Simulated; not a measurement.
# Se4Mo4Sb2, PBE: a self-consistent calculation at fixed positions

Program: an electronic-structure code (development build), plane waves with its own PAW datasets. The cell is disordered. It was generated, and needn't be a real material.

## Input

Lengths are in Å, energies in eV and positions fractional. Keys for the starting density, mixing and convergence are left out.

```yaml
crystal:
  lattice:
    - [5.728602, 0.273462, -0.107665]
    - [0.126822, 6.502294, 0.849467]
    - [0.272653, -0.041717, 6.2858]
  atoms:
    - { symbol: Se, position: [0.489751, 0.339136, 0.313943] }
    - { symbol: Se, position: [0.658251, 0.992436, 0.532718] }
    - { symbol: Mo, position: [0.984926, 0.296071, 0.684034] }
    - { symbol: Mo, position: [0.67766, 0.67214, 0.881477] }
    - { symbol: Sb, position: [0.479961, 0.296378, 0.759813] }
    - { symbol: Sb, position: [0.177334, 0.536005, 0.014524] }
    - { symbol: Se, position: [0.239486, 0.948779, 0.900883] }
    - { symbol: Se, position: [0.356392, 0.807582, 0.299519] }
    - { symbol: Mo, position: [0.787789, 0.0622, 0.090871] }
    - { symbol: Mo, position: [0.829183, 0.636957, 0.348945] }
kpoints:
  mp_grid: { grid: [3, 3, 3], shift: [0.5, 0.5, 0.0] }
magnetization:
  spin_polarized: false
scf:
  occupations: { method: fermi_dirac }
  lower_state_search: "off"
hamiltonian:
  pseudopotentials: { kind: paw }
  xc: pbe
basis:
  ecutwfc: 420
```

## Result

- Free energy: -54659.7695 eV per cell, -5465.9770 eV per atom (its zero depends on the PAW datasets)
- Energy extrapolated to zero smearing: -54659.5613 eV per cell
- Valence electrons: 150
- k-points at the start of the run: 14
- Spin: not polarised

Electrons near each atom are the smooth valence density's integral over a sphere (radii in Å: Se 1.40, Mo 1.40, Sb 1.40). The spheres may overlap, only waves up to 11 Å⁻¹ are summed, and the values aren't ionic charges.

| Atom | Electrons |
|---|---|
| Se 1 | 14.97 |
| Se 2 | 15.03 |
| Mo 3 | 12.31 |
| Mo 4 | 12.23 |
| Sb 5 | 13.19 |
| Sb 6 | 13.10 |
| Se 7 | 14.98 |
| Se 8 | 14.87 |
| Mo 9 | 12.22 |
| Mo 10 | 12.23 |

Long-wave Fourier components of the smooth valence density, as its integral over the cell times exp(-iG·r), in electrons:

| h k l | d, Å | Re | Im |
|---|---|---|---|
| 0 1 0 | 6.496 | 3.32 | 0.66 |
| 0 0 1 | 6.243 | 8.32 | -0.98 |
| 1 0 0 | 5.724 | -21.8 | 6.00 |
| 0 1 1 | 4.804 | 14.8 | 12.3 |
| 1 1 0 | 4.432 | -2.61 | 8.67 |
| 1 0 1 | 4.254 | 12.0 | -10.0 |
| 0 1 -1 | 4.249 | -19.8 | 3.88 |
| 1 0 -1 | 4.185 | 10.3 | -26.2 |
| 1 -1 0 | 4.169 | -8.68 | -0.02 |
| 1 1 1 | 3.790 | 22.2 | -12.7 |
| 1 -1 -1 | 3.579 | 3.55 | -7.97 |
| 1 1 -1 | 3.460 | -0.18 | 4.98 |
| 1 -1 1 | 3.365 | 2.64 | 5.82 |
| 0 2 0 | 3.248 | 0.79 | 10.5 |

This state isn't known to be the ground state.
